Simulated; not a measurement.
# Cd4P6Br2, r2SCAN: a self-consistent calculation at fixed positions

Program: an electronic-structure code (development build), plane waves with its own PAW datasets. The cell is a slab in vacuum. It was generated, and needn't be a real material.

## Input

Lengths are in Å, energies in eV and positions fractional. Keys for the starting density, mixing and convergence are left out.

```yaml
crystal:
  lattice:
    - [6.004472, 0.0, 0.0]
    - [-0.573089, 5.986128, 0.0]
    - [0.0, 0.0, 22.88972143]
  atoms:
    - { symbol: Cd, position: [0.174665, 0.88009, 0.39586061] }
    - { symbol: Cd, position: [0.954137, 0.251571, 0.56103689] }
    - { symbol: Cd, position: [0.662781, 0.375594, 0.37134572] }
    - { symbol: Cd, position: [0.445447, 0.739774, 0.53706914] }
    - { symbol: P, position: [0.289506, 0.218779, 0.61975022] }
    - { symbol: P, position: [0.147663, 0.217588, 0.45865464] }
    - { symbol: P, position: [0.059213, 0.48192, 0.39554934] }
    - { symbol: P, position: [0.551529, 0.131782, 0.56029072] }
    - { symbol: P, position: [0.475512, 0.383036, 0.46544207] }
    - { symbol: P, position: [0.464466, 0.54884, 0.62865428] }
    - { symbol: Br, position: [0.63593, 0.89268, 0.3721331] }
    - { symbol: Br, position: [0.961232, 0.706324, 0.53971186] }
kpoints:
  mp_grid: { grid: [3, 3, 1], shift: [0.5, 0.5, 0.0] }
magnetization:
  spin_polarized: false
scf:
  occupations: { method: fermi_dirac }
  lower_state_search: "off"
hamiltonian:
  pseudopotentials: { kind: paw }
  xc: r2scan
efield:
  axis: 3
  dipole_correction: true
basis:
  ecutwfc: 500
```

## Result

- Free energy: -43212.5185 eV per cell, -3601.0432 eV per atom (its zero depends on the PAW datasets)
- Energy extrapolated to zero smearing: -43212.4106 eV per cell
- Valence electrons: 124
- k-points at the start of the run: 5
- Spin: not polarised

Electrons near each atom are the smooth valence density's integral over a sphere (radii in Å: Cd 1.40, P 1.39, Br 1.40). The spheres may overlap, only waves up to 11 Å⁻¹ are summed, and the values aren't ionic charges.

| Atom | Electrons |
|---|---|
| Cd 1 | 18.72 |
| Cd 2 | 18.82 |
| Cd 3 | 18.73 |
| Cd 4 | 18.85 |
| P 5 | 4.70 |
| P 6 | 4.76 |
| P 7 | 4.56 |
| P 8 | 4.60 |
| P 9 | 4.60 |
| P 10 | 4.41 |
| Br 11 | 6.07 |
| Br 12 | 6.10 |

Long-wave Fourier components of the smooth valence density, as its integral over the cell times exp(-iG·r), in electrons:

| h k l | d, Å | Re | Im |
|---|---|---|---|
| 0 0 1 | 22.890 | -104 | -14.2 |
| 0 0 2 | 11.445 | 53.8 | 15.6 |
| 0 0 3 | 7.630 | -1.29 | -0.04 |
| 0 1 0 | 5.986 | -4.47 | -3.52 |
| 1 0 0 | 5.977 | -5.27 | -4.37 |
| 0 1 1 | 5.791 | 5.82 | 0.44 |
| 0 1 -1 | 5.791 | -0.15 | 2.45 |
| 1 0 1 | 5.783 | 7.35 | 7.20 |
| 1 0 -1 | 5.783 | -1.51 | 4.12 |
| 0 0 4 | 5.722 | -30.3 | -25.4 |
| 0 1 2 | 5.304 | -4.83 | 5.54 |
| 0 1 -2 | 5.304 | 5.87 | 1.29 |
| 1 0 2 | 5.298 | -1.40 | -9.89 |
| 1 0 -2 | 5.298 | 4.68 | -6.07 |

This state isn't known to be the ground state.
